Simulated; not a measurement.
# Pt2Br2Te, a composed functional: a self-consistent calculation at fixed positions

Program: an electronic-structure code (development build), plane waves with its own PAW datasets. The cell is a known structure type with other elements put in, then strained and with its atoms displaced. It was generated, and needn't be a real material.

## Input

Lengths are in Å, energies in eV and positions fractional. Keys for the starting density, mixing and convergence are left out.

```yaml
crystal:
  lattice:
    - [4.359958, 0.008291, 0.031883]
    - [-2.172799, 3.834805, 0.016631]
    - [0.053214, 0.062776, 7.465601]
  atoms:
    - { symbol: Pt, position: [0.362848, 0.686478, 0.257324] }
    - { symbol: Pt, position: [0.660999, 0.344896, 0.745096] }
    - { symbol: Br, position: [0.357277, 0.646796, 0.658502] }
    - { symbol: Br, position: [0.710777, 0.352303, 0.3862] }
    - { symbol: Te, position: [0.011935, 0.004806, 0.979293] }
kpoints:
  mp_grid: { grid: [3, 3, 2], shift: [0, 0, 0] }
magnetization:
  spin_polarized: false
scf:
  occupations: { method: gaussian, width: 0.1948 }
hamiltonian:
  pseudopotentials: { kind: paw }
  xc: { preset: r2scan0, exx: 0.177 }
basis:
  ecutwfc: 500
```

## Result

The hybrid ran on the mesh above. Its free energy and density were then corrected to a 5×5×3 mesh, by adding the change that an r2SCAN run showed between the two meshes.

- Free energy: -37645.6959 eV per cell, -7529.1392 eV per atom (its zero depends on the PAW datasets)
- Valence electrons: 66
- k-points at the start of the run: 10
- Spin: not polarised

Electrons near each atom are the smooth valence density's integral over a sphere (radii in Å: Pt 1.40, Br 1.40, Te 1.40). The spheres may overlap, only waves up to 11 Å⁻¹ are summed, and the values aren't ionic charges.

| Atom | Electrons |
|---|---|
| Pt 1 | 16.68 |
| Pt 2 | 16.88 |
| Br 3 | 6.22 |
| Br 4 | 6.10 |
| Te 5 | 13.77 |

Long-wave Fourier components of the smooth valence density, as its integral over the cell times exp(-iG·r), in electrons:

| h k l | d, Å | Re | Im |
|---|---|---|---|
| 0 0 1 | 7.464 | 5.22 | 2.92 |
| 0 1 0 | 3.838 | -6.12 | 0.91 |
| 1 0 0 | 3.797 | -7.77 | 1.03 |
| 1 -1 0 | 3.785 | -3.43 | 0.02 |
| 0 0 2 | 3.732 | -16.0 | 3.51 |
| 0 1 1 | 3.437 | 30.5 | -1.09 |
| 1 0 1 | 3.413 | -2.36 | -0.20 |
| 0 1 -1 | 3.390 | -3.77 | 1.23 |
| 1 -1 1 | 3.382 | 29.8 | 2.12 |
| 1 -1 -1 | 3.370 | -4.76 | -2.97 |
| 1 0 -1 | 3.356 | 27.1 | -3.20 |
| 0 1 2 | 2.699 | 19.9 | -0.08 |
| 1 0 2 | 2.690 | 17.6 | 2.22 |
| 1 -1 2 | 2.663 | 18.5 | -0.09 |

This state isn't known to be the ground state.
